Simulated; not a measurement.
# Ni2B2, a composed functional: a self-consistent calculation at fixed positions

Program: an electronic-structure code (development build), plane waves with its own PAW datasets. The cell matches entry 9008947 of the Crystallography Open Database, at 0.989 times its volume per atom.

## Input

Lengths are in Å, energies in eV and positions fractional. Keys for the starting density, mixing and convergence are left out.

```yaml
crystal:
  lattice:
    - [2.913848, 0.0, 0.0]
    - [1.456924, -3.683901, 0.0]
    - [0.0, 0.0, -2.954692]
  atoms:
    - { symbol: Ni, position: [0.146, 0.708, 0.75], spin: 2.0 }
    - { symbol: Ni, position: [0.854, 0.292, 0.25], spin: 2.0 }
    - { symbol: B, position: [0.44, 0.12, 0.75] }
    - { symbol: B, position: [0.56, 0.88, 0.25] }
kpoints:
  mp_grid: { grid: [4, 3, 4], shift: [0, 0, 0] }
magnetization:
  spin_polarized: true
scf:
  occupations: { method: fermi_dirac }
hamiltonian:
  pseudopotentials: { kind: paw }
  xc:
    exchange: pbe
    correlation: pbe
    exx: { coeff: 0.215, omega: 0.163 }
basis:
  ecutwfc: 420
```

## Result

The hybrid ran on the mesh above. Its free energy and density were then corrected to a 7×5×6 mesh, by adding the change that a PBE run showed between the two meshes.

- Free energy: -11988.8066 eV per cell, -2997.2016 eV per atom (its zero depends on the PAW datasets)
- Valence electrons: 42
- k-points at the start of the run: 21
- Spin: collinear, with every site's spin moment under 0.01 μB

Electrons near each atom are the smooth valence density's integral over a sphere (radii in Å: Ni 1.38, B 1.15). The spheres may overlap, only waves up to 11 Å⁻¹ are summed, and the values aren't ionic charges.

| Atom | Electrons |
|---|---|
| Ni 1 | 18.46 |
| Ni 2 | 18.46 |
| B 3 | 3.41 |
| B 4 | 3.41 |

Long-wave Fourier components of the smooth valence density, as its integral over the cell times exp(-iG·r), in electrons:

| h k l | d, Å | Re | Im |
|---|---|---|---|
| 0 1 0 | 3.684 | -5.14 | 0.00 |
| 1 0 0 | 2.710 | 13.6 | 0.00 |
| 1 1 0 | 2.710 | 13.6 | 0.00 |
| 0 1 1 | 2.305 | -21.5 | 0.00 |
| 0 1 -1 | 2.305 | 21.5 | 0.00 |
| 1 0 1 | 1.997 | 17.0 | 0.00 |
| 1 0 -1 | 1.997 | -17.0 | 0.00 |
| 1 1 1 | 1.997 | -17.0 | 0.00 |
| 1 1 -1 | 1.997 | 17.0 | 0.00 |
| 1 2 0 | 1.878 | -18.7 | 0.00 |
| 1 -1 0 | 1.878 | -18.8 | 0.00 |
| 0 2 0 | 1.842 | -16.7 | 0.00 |
| 1 2 1 | 1.585 | -6.53 | 0.00 |
| 1 2 -1 | 1.585 | 6.53 | 0.00 |

This state isn't known to be the ground state.
